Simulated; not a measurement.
# F3AgZn, r2SCAN: a self-consistent calculation at fixed positions

Program: an electronic-structure code (development build), plane waves with its own PAW datasets. The cell is a crystal's, with a point defect. It was generated, and needn't be a real material.

## Input

Lengths are in Å, energies in eV and positions fractional. Keys for the starting density, mixing and convergence are left out.

```yaml
crystal:
  lattice:
    - [3.773017, -0.062628, -0.063367]
    - [-0.062628, 3.913534, -0.098405]
    - [-0.063367, -0.098405, 3.894209]
  atoms:
    - { symbol: F, position: [0.497615, 0.491511, 0.500725] }
    - { symbol: Ag, position: [0.00322, 0.996052, 0.001548] }
    - { symbol: Zn, position: [0.501885, 0.511495, 0.995666] }
    - { symbol: F, position: [0.002072, 0.502966, 0.498383] }
    - { symbol: F, position: [0.493775, 0.00643, 0.501829] }
kpoints:
  mp_grid: { grid: [5, 5, 5], shift: [0.0, 0.0, 0.5] }
magnetization:
  spin_polarized: false
scf:
  occupations: { method: fermi_dirac, width: 0.0166 }
  lower_state_search: "off"
hamiltonian:
  pseudopotentials: { kind: paw }
  xc: r2scan
basis:
  ecutwfc: 500
```

## Result

- Free energy: -13352.1746 eV per cell, -2670.4349 eV per atom (its zero depends on the PAW datasets)
- Energy extrapolated to zero smearing: -13352.1729 eV per cell
- Valence electrons: 52
- k-points at the start of the run: 63
- Spin: not polarised

Electrons near each atom are the smooth valence density's integral over a sphere (radii in Å: F 0.96, Ag 1.40, Zn 1.40). The spheres may overlap, only waves up to 11 Å⁻¹ are summed, and the values aren't ionic charges.

| Atom | Electrons |
|---|---|
| F 1 | 6.74 |
| Ag 2 | 17.86 |
| Zn 3 | 11.30 |
| F 4 | 6.65 |
| F 5 | 6.63 |

Long-wave Fourier components of the smooth valence density, as its integral over the cell times exp(-iG·r), in electrons:

| h k l | d, Å | Re | Im |
|---|---|---|---|
| 0 1 0 | 3.908 | -0.68 | 0.62 |
| 0 0 1 | 3.889 | 5.77 | 0.15 |
| 1 0 0 | 3.770 | -0.77 | -0.58 |
| 0 1 -1 | 2.830 | 9.24 | 1.53 |
| 1 -1 0 | 2.760 | 14.6 | -0.69 |
| 1 0 -1 | 2.754 | 9.01 | 0.67 |
| 0 1 1 | 2.689 | 8.82 | 1.01 |
| 1 1 0 | 2.668 | 14.2 | -0.11 |
| 1 0 1 | 2.662 | 8.73 | -0.26 |
| 1 1 -1 | 2.264 | 21.4 | -1.10 |
| 1 -1 1 | 2.263 | 21.4 | 0.64 |
| 1 -1 -1 | 2.239 | 21.2 | 0.41 |
| 1 1 1 | 2.142 | 20.3 | -0.84 |
| 0 2 0 | 1.954 | 26.0 | -0.55 |

This state isn't known to be the ground state.
